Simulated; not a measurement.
# Rb3Cl6Sc, r2SCAN: a self-consistent calculation at fixed positions

Program: an electronic-structure code (development build), plane waves with its own PAW datasets. The cell is strained, with displaced atoms. It was generated, and needn't be a real material.

## Input

Lengths are in Å, energies in eV and positions fractional. Keys for the starting density, mixing and convergence are left out.

```yaml
crystal:
  lattice:
    - [0.032185, 5.18065, 5.218491]
    - [5.148683, -0.020424, 5.2711]
    - [5.024344, 5.108919, 0.103915]
  atoms:
    - { symbol: Rb, position: [0.269185, 0.229294, 0.29245] }
    - { symbol: Rb, position: [0.731438, 0.750403, 0.767434] }
    - { symbol: Rb, position: [0.4663, 0.518496, 0.498538] }
    - { symbol: Cl, position: [0.260779, 0.781228, 0.775628] }
    - { symbol: Cl, position: [0.766231, 0.242295, 0.770265] }
    - { symbol: Cl, position: [0.750147, 0.217155, 0.234852] }
    - { symbol: Cl, position: [0.207796, 0.786603, 0.205792] }
    - { symbol: Cl, position: [0.797033, 0.751609, 0.223816] }
    - { symbol: Cl, position: [0.256176, 0.213256, 0.776021] }
    - { symbol: Sc, position: [0.994713, 0.011994, 0.008539] }
kpoints:
  mp_grid: { grid: [3, 3, 3], shift: [0.0, 0.0, 0.0] }
magnetization:
  spin_polarized: false
scf:
  occupations: { method: fermi_dirac }
  lower_state_search: "off"
hamiltonian:
  pseudopotentials: { kind: paw }
  xc: r2scan
basis:
  ecutwfc: 500
```

## Result

- Free energy: -18496.6478 eV per cell, -1849.6648 eV per atom (its zero depends on the PAW datasets)
- Energy extrapolated to zero smearing: -18496.6478 eV per cell
- Valence electrons: 80
- k-points at the start of the run: 14
- Spin: not polarised

Electrons near each atom are the smooth valence density's integral over a sphere (radii in Å: Rb 1.40, Cl 1.28, Sc 1.40). The spheres may overlap, only waves up to 11 Å⁻¹ are summed, and the values aren't ionic charges.

| Atom | Electrons |
|---|---|
| Rb 1 | 7.44 |
| Rb 2 | 7.44 |
| Rb 3 | 7.62 |
| Cl 4 | 6.36 |
| Cl 5 | 6.30 |
| Cl 6 | 6.39 |
| Cl 7 | 6.44 |
| Cl 8 | 6.31 |
| Cl 9 | 6.34 |
| Sc 10 | 10.30 |

Long-wave Fourier components of the smooth valence density, as its integral over the cell times exp(-iG·r), in electrons:

| h k l | d, Å | Re | Im |
|---|---|---|---|
| 0 1 0 | 6.010 | 8.47 | 0.23 |
| 1 1 1 | 5.976 | 12.0 | -1.86 |
| 1 0 0 | 5.927 | 3.77 | -1.23 |
| 0 0 1 | 5.818 | 6.74 | -0.14 |
| 1 1 0 | 5.191 | 13.5 | -0.36 |
| 1 0 1 | 5.154 | 14.5 | -0.57 |
| 0 1 1 | 5.068 | 13.9 | 1.17 |
| 1 2 1 | 3.683 | 15.3 | -2.23 |
| 2 1 1 | 3.676 | 13.7 | -0.17 |
| 1 -1 0 | 3.647 | 13.6 | -1.76 |
| 0 1 -1 | 3.639 | 14.3 | 2.52 |
| 1 1 2 | 3.581 | 14.7 | -4.42 |
| 1 0 -1 | 3.572 | 13.7 | 5.02 |
| 2 2 1 | 3.152 | 4.46 | -1.70 |

This state isn't known to be the ground state.
